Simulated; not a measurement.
# CBr4, r2SCAN: a self-consistent calculation at fixed positions

Program: an electronic-structure code (development build), plane waves with its own PAW datasets. The system is an isolated atom, molecule or cluster in a periodic box.

## Input

Lengths are in Å, energies in eV and positions fractional. Keys for the starting density, mixing and convergence are left out.

```yaml
crystal:
  lattice:
    - [12.083255, 0.0, 0.0]
    - [0.0, 11.144685, 0.0]
    - [0.0, 0.0, 11.689116]
  atoms:
    - { symbol: C, position: [0.512683067, 0.559516302, 0.515327485], spin: 0.2 }
    - { symbol: Br, position: [0.629596227, 0.6082565, 0.632205978], spin: 0.2 }
    - { symbol: Br, position: [0.555734404, 0.618426554, 0.367794022], spin: 0.2 }
    - { symbol: Br, position: [0.511756432, 0.381573446, 0.515361914], spin: 0.2 }
    - { symbol: Br, position: [0.370403773, 0.617226033, 0.563322465], spin: 0.2 }
kpoints:
  mp_grid: { grid: [1, 1, 1], shift: [0.0, 0.0, 0.0] }
magnetization:
  spin_polarized: true
scf:
  occupations: { method: fermi_dirac }
hamiltonian:
  pseudopotentials: { kind: paw }
  xc: r2scan
basis:
  ecutwfc: 500
total_charge: 1
```

## Result

- Free energy: -11414.4351 eV per cell, -2282.8870 eV per atom (its zero depends on the PAW datasets)
- Energy extrapolated to zero smearing: -11414.3270 eV per cell
- Valence electrons: 31
- k-points at the start of the run: 1
- Spin: collinear
- Total spin moment of the cell: about 0.9 μB

Electrons near each atom are the smooth valence density's integral over a sphere (radii in Å: C 1.06, Br 1.40). The spheres may overlap, only waves up to 11 Å⁻¹ are summed, and the values aren't ionic charges. The spin moments are the program's own, from other spheres that don't overlap.

| Atom | Electrons | Spin moment, μB |
|---|---|---|
| C 1 | 3.78 | -0.01 |
| Br 2 | 5.94 | 0.13 |
| Br 3 | 6.07 | 0.07 |
| Br 4 | 6.00 | 0.11 |
| Br 5 | 6.07 | 0.07 |

Long-wave Fourier components of the smooth valence density, as its integral over the cell times exp(-iG·r), in electrons:

| h k l | d, Å | Re | Im |
|---|---|---|---|
| 1 0 0 | 12.083 | -25.0 | 2.96 |
| 0 0 1 | 11.689 | -24.7 | 3.43 |
| 0 1 0 | 11.145 | -22.5 | 9.59 |
| 1 0 1 | 8.401 | 20.0 | -2.57 |
| 1 0 -1 | 8.401 | 20.2 | 0.37 |
| 1 1 0 | 8.192 | 17.3 | -8.76 |
| 1 -1 0 | 8.192 | 19.3 | 4.24 |
| 0 1 1 | 8.066 | 16.9 | -8.95 |
| 0 1 -1 | 8.066 | 19.1 | -3.67 |
| 1 1 1 | 6.709 | -14.7 | 6.28 |
| 1 1 -1 | 6.709 | -15.0 | 3.62 |
| 1 -1 1 | 6.709 | -14.5 | -2.05 |
| 1 -1 -1 | 6.709 | -14.9 | -4.21 |
| 2 0 0 | 6.042 | 12.3 | -4.75 |

This state isn't known to be the ground state.
